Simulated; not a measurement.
# Rb4W10, r2SCAN: a self-consistent calculation at fixed positions

Program: an electronic-structure code (development build), plane waves with its own PAW datasets. The cell is a known structure type with other elements put in, at an estimated volume. It was generated, and needn't be a real material.

## Input

Lengths are in Å, energies in eV and positions fractional. Keys for the starting density, mixing and convergence are left out.

```yaml
crystal:
  lattice:
    - [5.49575985, 0.0, 0.0]
    - [0.0, 5.49575985, 0.0]
    - [0.0, 0.0, 10.73452477]
  atoms:
    - { symbol: Rb, position: [0.25, 0.25, 0.3509] }
    - { symbol: Rb, position: [0.25, 0.25, 0.8509] }
    - { symbol: Rb, position: [0.75, 0.75, 0.6491] }
    - { symbol: Rb, position: [0.75, 0.75, 0.1491] }
    - { symbol: W, position: [0.25, 0.50693, 0.10307] }
    - { symbol: W, position: [0.99307, 0.25, 0.60307] }
    - { symbol: W, position: [0.25, 0.99307, 0.10307] }
    - { symbol: W, position: [0.50693, 0.25, 0.60307] }
    - { symbol: W, position: [0.75, 0.49307, 0.89693] }
    - { symbol: W, position: [0.49307, 0.75, 0.39693] }
    - { symbol: W, position: [0.75, 0.00693, 0.89693] }
    - { symbol: W, position: [0.00693, 0.75, 0.39693] }
    - { symbol: W, position: [0.75, 0.25, 0.25] }
    - { symbol: W, position: [0.25, 0.75, 0.75] }
kpoints:
  mp_grid: { grid: [4, 4, 2], shift: [0.0, 0.0, 0.0] }
magnetization:
  spin_polarized: false
scf:
  occupations: { method: fermi_dirac }
  lower_state_search: "off"
hamiltonian:
  pseudopotentials: { kind: paw }
  xc: r2scan
basis:
  ecutwfc: 500
```

## Result

- Free energy: -117034.7843 eV per cell, -8359.6274 eV per atom (its zero depends on the PAW datasets)
- Energy extrapolated to zero smearing: -117034.4441 eV per cell
- Valence electrons: 176
- k-points at the start of the run: 12
- Spin: not polarised

Electrons near each atom are the smooth valence density's integral over a sphere (radii in Å: Rb 1.40, W 1.40). The spheres may overlap, only waves up to 11 Å⁻¹ are summed, and the values aren't ionic charges.

| Atom | Electrons |
|---|---|
| Rb 1 | 7.81 |
| Rb 2 | 7.81 |
| Rb 3 | 7.81 |
| Rb 4 | 7.81 |
| W 5 | 12.11 |
| W 6 | 12.11 |
| W 7 | 12.11 |
| W 8 | 12.11 |
| W 9 | 12.11 |
| W 10 | 12.11 |
| W 11 | 12.11 |
| W 12 | 12.11 |
| W 13 | 11.94 |
| W 14 | 11.94 |

Long-wave Fourier components of the smooth valence density, as its integral over the cell times exp(-iG·r), in electrons:

| h k l | d, Å | Re | Im |
|---|---|---|---|
| 0 0 2 | 5.367 | -6.07 | 0.00 |
| 0 1 1 | 4.892 | 5.66 | 0.00 |
| 0 1 -1 | 4.892 | -5.66 | 0.00 |
| 1 0 1 | 4.892 | -5.66 | 0.00 |
| 1 0 -1 | 4.892 | 5.66 | 0.00 |
| 1 1 0 | 3.886 | 0.19 | 0.00 |
| 1 -1 0 | 3.886 | -0.19 | 0.00 |
| 0 1 2 | 3.840 | -13.5 | 0.00 |
| 0 1 -2 | 3.840 | 13.5 | 0.00 |
| 1 0 2 | 3.840 | -13.5 | 0.00 |
| 1 0 -2 | 3.840 | 13.5 | 0.00 |
| 1 1 2 | 3.148 | -9.31 | 0.00 |
| 1 1 -2 | 3.148 | -9.31 | 0.00 |
| 1 -1 2 | 3.148 | 9.31 | 0.00 |

This state isn't known to be the ground state.
